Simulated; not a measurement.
# Si2EuCu2, a composed functional: a self-consistent calculation at fixed positions

Program: an electronic-structure code (development build), plane waves with its own PAW datasets. The cell is a known structure type with other elements put in, at an estimated volume. It was generated, and needn't be a real material.

## Input

Lengths are in Å, energies in eV and positions fractional. Keys for the starting density, mixing and convergence are left out.

```yaml
crystal:
  lattice:
    - [0.0, 4.142393, 0.0]
    - [4.142393, 0.0, 0.0]
    - [2.071196, 2.071196, -4.806201]
  atoms:
    - { symbol: Si, position: [0.38, 0.38, 0.24] }
    - { symbol: Si, position: [0.62, 0.62, 0.76] }
    - { symbol: Eu, position: [0.0, 0.0, 0.0] }
    - { symbol: Cu, position: [0.75, 0.25, 0.5] }
    - { symbol: Cu, position: [0.25, 0.75, 0.5] }
kpoints:
  mp_grid: { grid: [5, 5, 4], shift: [0.0, 0.0, 0.5] }
magnetization:
  spin_polarized: false
scf:
  occupations: { method: cold, width: 0.0287 }
  lower_state_search: "off"
hamiltonian:
  pseudopotentials: { kind: paw }
  xc: { exchange: { pbe: 0.65, b88: 0.35 }, correlation: pbe }
basis:
  ecutwfc: 420
```

## Result

- Free energy: -23302.2408 eV per cell, -4660.4482 eV per atom (its zero depends on the PAW datasets)
- Energy extrapolated to zero smearing: -23302.2410 eV per cell
- Valence electrons: 63
- k-points at the start of the run: 30
- Spin: not polarised

Electrons near each atom are the smooth valence density's integral over a sphere (radii in Å: Si 1.40, Eu 1.40, Cu 1.40). The spheres may overlap, only waves up to 11 Å⁻¹ are summed, and the values aren't ionic charges.

| Atom | Electrons |
|---|---|
| Si 1 | 3.59 |
| Si 2 | 3.59 |
| Eu 3 | 14.86 |
| Cu 4 | 18.77 |
| Cu 5 | 18.77 |

Long-wave Fourier components of the smooth valence density, as its integral over the cell times exp(-iG·r), in electrons:

| h k l | d, Å | Re | Im |
|---|---|---|---|
| 0 0 1 | 4.806 | -20.4 | 0.00 |
| 0 1 0 | 3.804 | 8.85 | 0.00 |
| 0 1 1 | 3.804 | 8.85 | 0.00 |
| 1 0 0 | 3.804 | 8.85 | 0.00 |
| 1 0 1 | 3.804 | 8.85 | 0.00 |
| 1 1 1 | 2.929 | -17.5 | 0.00 |
| 1 -1 0 | 2.929 | -17.5 | 0.00 |
| 0 1 2 | 2.534 | 8.79 | 0.00 |
| 0 1 -1 | 2.534 | 8.79 | 0.00 |
| 1 0 2 | 2.534 | 8.79 | 0.00 |
| 1 0 -1 | 2.534 | 8.79 | 0.00 |
| 1 1 0 | 2.501 | 34.5 | 0.00 |
| 1 1 2 | 2.501 | 34.5 | 0.00 |
| 1 -1 1 | 2.501 | 34.5 | 0.00 |

This state isn't known to be the ground state.
